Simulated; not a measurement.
# CdGaNa2I4, PBE: a self-consistent calculation at fixed positions

Program: an electronic-structure code (development build), plane waves with its own PAW datasets. The cell is a known structure type with other elements put in, then strained and with its atoms displaced. It was generated, and needn't be a real material.

## Input

Lengths are in Å, energies in eV and positions fractional. Keys for the starting density, mixing and convergence are left out.

```yaml
crystal:
  lattice:
    - [5.027396, 5.482937, 0.100556]
    - [5.013542, -5.469287, 0.092375]
    - [4.930961, 0.002775, -5.18215]
  atoms:
    - { symbol: Cd, position: [0.99113, 0.97755, 0.521154] }
    - { symbol: Ga, position: [0.24052, 0.735396, 0.999309] }
    - { symbol: Na, position: [0.803813, 0.208257, 0.996179] }
    - { symbol: Na, position: [0.519926, 0.452278, 0.516432] }
    - { symbol: I, position: [0.607771, 0.848611, 0.971609] }
    - { symbol: I, position: [0.154843, 0.373801, 0.052211] }
    - { symbol: I, position: [0.332952, 0.099397, 0.551898] }
    - { symbol: I, position: [0.927256, 0.665119, 0.430853] }
kpoints:
  mp_grid: { grid: [3, 3, 4], shift: [0.0, 0.5, 0.5] }
magnetization:
  spin_polarized: false
scf:
  occupations: { method: fermi_dirac }
  lower_state_search: "off"
hamiltonian:
  pseudopotentials: { kind: paw }
  xc: pbe
basis:
  ecutwfc: 420
```

## Result

- Free energy: -45064.1349 eV per cell, -5633.0169 eV per atom (its zero depends on the PAW datasets)
- Energy extrapolated to zero smearing: -45064.0756 eV per cell
- Valence electrons: 119
- k-points at the start of the run: 18
- Spin: not polarised

Electrons near each atom are the smooth valence density's integral over a sphere (radii in Å: Cd 1.40, Ga 1.40, Na 1.40, I 1.40). The spheres may overlap, only waves up to 11 Å⁻¹ are summed, and the values aren't ionic charges.

| Atom | Electrons |
|---|---|
| Cd 1 | 18.84 |
| Ga 2 | 12.13 |
| Na 3 | 8.16 |
| Na 4 | 8.30 |
| I 5 | 15.18 |
| I 6 | 15.21 |
| I 7 | 15.19 |
| I 8 | 15.19 |

Long-wave Fourier components of the smooth valence density, as its integral over the cell times exp(-iG·r), in electrons:

| h k l | d, Å | Re | Im |
|---|---|---|---|
| 1 0 0 | 6.144 | 15.9 | -11.3 |
| 0 1 0 | 6.127 | 13.8 | 9.57 |
| 1 0 1 | 5.986 | -13.9 | -13.3 |
| 0 1 1 | 5.981 | -12.1 | 15.7 |
| 1 -1 0 | 5.476 | 10.7 | -0.16 |
| 0 0 1 | 5.276 | -4.79 | -0.12 |
| 1 1 1 | 5.018 | -3.09 | -0.30 |
| 1 -1 -1 | 3.802 | -36.0 | 51.4 |
| 1 -1 1 | 3.797 | -34.3 | 56.6 |
| 2 0 1 | 3.704 | -40.8 | -37.4 |
| 1 1 0 | 3.704 | -4.94 | 5.71 |
| 0 2 1 | 3.695 | -38.4 | 34.1 |
| 1 1 2 | 3.572 | -0.86 | 1.24 |
| 2 -1 0 | 3.278 | -0.66 | -0.79 |

This state isn't known to be the ground state.
